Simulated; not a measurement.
# Ca2O5FSn2, r2SCAN: a self-consistent calculation at fixed positions

Program: an electronic-structure code (development build), plane waves with its own PAW datasets. The cell is a crystal's, with a point defect. It was generated, and needn't be a real material.

## Input

Lengths are in Å, energies in eV and positions fractional. Keys for the starting density, mixing and convergence are left out.

```yaml
crystal:
  lattice:
    - [0.00392, 3.914373, 4.16172]
    - [3.897372, 0.003405, 4.162235]
    - [3.813883, 3.831399, 0.086894]
  atoms:
    - { symbol: Ca, position: [0.020734, 0.969024, 0.998423] }
    - { symbol: O, position: [0.004876, 0.997893, 0.474387] }
    - { symbol: F, position: [0.495113, 0.471885, 0.020546] }
    - { symbol: O, position: [0.525021, 0.970592, 0.991821] }
    - { symbol: O, position: [9.9e-05, 0.525943, 0.480907] }
    - { symbol: O, position: [0.494606, 0.989211, 0.504586] }
    - { symbol: O, position: [0.011393, 0.486982, 0.9789] }
    - { symbol: Ca, position: [0.49928, 0.493986, 0.482219] }
    - { symbol: Sn, position: [0.232585, 0.255421, 0.255693] }
    - { symbol: Sn, position: [0.731134, 0.75698, 0.749238] }
kpoints:
  mp_grid: { grid: [4, 4, 4], shift: [0.5, 0.5, 0.5] }
magnetization:
  spin_polarized: false
scf:
  occupations: { method: fermi_dirac, width: 0.0381 }
  lower_state_search: "off"
hamiltonian:
  pseudopotentials: { kind: paw }
  xc: r2scan
basis:
  ecutwfc: 500
```

## Result

- Free energy: -19376.9906 eV per cell, -1937.6991 eV per atom (its zero depends on the PAW datasets)
- Energy extrapolated to zero smearing: -19376.9849 eV per cell
- Valence electrons: 85
- k-points at the start of the run: 32
- Spin: not polarised

Electrons near each atom are the smooth valence density's integral over a sphere (radii in Å: Ca 1.40, O 0.95, F 0.96, Sn 1.40). The spheres may overlap, only waves up to 11 Å⁻¹ are summed, and the values aren't ionic charges.

| Atom | Electrons |
|---|---|
| Ca 1 | 8.36 |
| O 2 | 5.78 |
| F 3 | 6.84 |
| O 4 | 5.92 |
| O 5 | 5.89 |
| O 6 | 5.89 |
| O 7 | 5.85 |
| Ca 8 | 8.35 |
| Sn 9 | 13.26 |
| Sn 10 | 13.71 |

Long-wave Fourier components of the smooth valence density, as its integral over the cell times exp(-iG·r), in electrons:

| h k l | d, Å | Re | Im |
|---|---|---|---|
| 0 1 0 | 4.585 | -0.77 | 1.93 |
| 1 1 1 | 4.584 | 1.37 | -1.91 |
| 1 0 0 | 4.584 | -0.91 | -1.10 |
| 0 0 1 | 4.455 | 0.49 | -1.92 |
| 1 1 0 | 4.117 | -15.9 | 0.54 |
| 1 0 1 | 3.870 | -17.0 | -1.73 |
| 0 1 1 | 3.852 | -17.2 | 1.89 |
| 2 1 1 | 2.851 | 16.2 | 0.82 |
| 1 2 1 | 2.845 | 16.4 | 2.11 |
| 0 1 -1 | 2.789 | 16.1 | -1.54 |
| 1 0 -1 | 2.782 | 16.0 | 1.52 |
| 1 -1 0 | 2.759 | 17.5 | 1.09 |
| 1 1 2 | 2.702 | 17.1 | 1.20 |
| 2 2 1 | 2.478 | 0.51 | 1.71 |

This state isn't known to be the ground state.
